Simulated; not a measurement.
# Cs2FeCl6Pb, PBE with spin-orbit coupling: a self-consistent calculation at fixed positions

Program: an electronic-structure code (development build), plane waves with its own PAW datasets. The cell is a known structure type with other elements put in, then strained and with its atoms displaced. It was generated, and needn't be a real material.

## Input

Lengths are in Å, energies in eV and positions fractional. Keys for the starting density, mixing and convergence are left out.

```yaml
crystal:
  lattice:
    - [0.124663, 5.176217, 5.213332]
    - [5.590763, 0.096079, 5.241916]
    - [5.693731, 5.307768, -0.006888]
  atoms:
    - { symbol: Cs, position: [0.741064, 0.742423, 0.768882] }
    - { symbol: Cs, position: [0.248582, 0.253121, 0.252511] }
    - { symbol: Fe, position: [0.007838, 0.007733, 0.995049] }
    - { symbol: Cl, position: [0.767853, 0.778665, 0.225193] }
    - { symbol: Cl, position: [0.225112, 0.250212, 0.7624] }
    - { symbol: Cl, position: [0.220634, 0.776042, 0.761647] }
    - { symbol: Cl, position: [0.776698, 0.238425, 0.214039] }
    - { symbol: Cl, position: [0.764196, 0.234876, 0.775884] }
    - { symbol: Cl, position: [0.230644, 0.775197, 0.22655] }
    - { symbol: Pb, position: [0.493028, 0.506037, 0.506601] }
kpoints:
  mp_grid: { grid: [3, 3, 3], shift: [0.0, 0.5, 0.5] }
magnetization:
  noncollinear: true
  spin_orbit: true
scf:
  occupations: { method: fermi_dirac, width: 0.0228 }
hamiltonian:
  pseudopotentials: { kind: paw_fr }
  xc: pbe
basis:
  ecutwfc: 420
```

## Result

- Free energy: -34264.8325 eV per cell, -3426.4833 eV per atom (its zero depends on the PAW datasets)
- Energy extrapolated to zero smearing: -34264.8324 eV per cell
- Valence electrons: 90
- k-points at the start of the run: 14
- Spin: spinor wavefunctions, with every site's spin moment under 0.01 μB

Electrons near each atom are the smooth valence density's integral over a sphere (radii in Å: Cs 1.40, Fe 1.40, Cl 1.28, Pb 1.40). The spheres may overlap, only waves up to 11 Å⁻¹ are summed, and the values aren't ionic charges.

| Atom | Electrons |
|---|---|
| Cs 1 | 6.68 |
| Cs 2 | 6.67 |
| Fe 3 | 15.34 |
| Cl 4 | 6.20 |
| Cl 5 | 6.22 |
| Cl 6 | 6.18 |
| Cl 7 | 6.18 |
| Cl 8 | 6.22 |
| Cl 9 | 6.22 |
| Pb 10 | 11.81 |

Long-wave Fourier components of the smooth valence density, as its integral over the cell times exp(-iG·r), in electrons:

| h k l | d, Å | Re | Im |
|---|---|---|---|
| 0 0 1 | 6.241 | 8.70 | 1.03 |
| 1 1 1 | 6.228 | 6.99 | -0.58 |
| 0 1 0 | 6.087 | 6.50 | -0.47 |
| 1 0 0 | 6.043 | 7.61 | -1.11 |
| 0 1 1 | 5.576 | 24.8 | -1.88 |
| 1 1 0 | 5.231 | 24.4 | -1.70 |
| 1 0 1 | 5.191 | 24.4 | 1.74 |
| 1 1 2 | 3.882 | 22.1 | -2.67 |
| 1 2 1 | 3.823 | 21.6 | -1.56 |
| 1 0 -1 | 3.807 | 21.8 | 1.61 |
| 1 -1 0 | 3.721 | 21.4 | 1.00 |
| 0 1 -1 | 3.697 | 21.3 | -0.02 |
| 2 1 1 | 3.672 | 21.1 | -0.73 |
| 1 2 2 | 3.361 | 2.96 | -0.42 |

A later search on this cell and these settings reached a state 139 meV per atom lower, so the state above isn't the ground state.
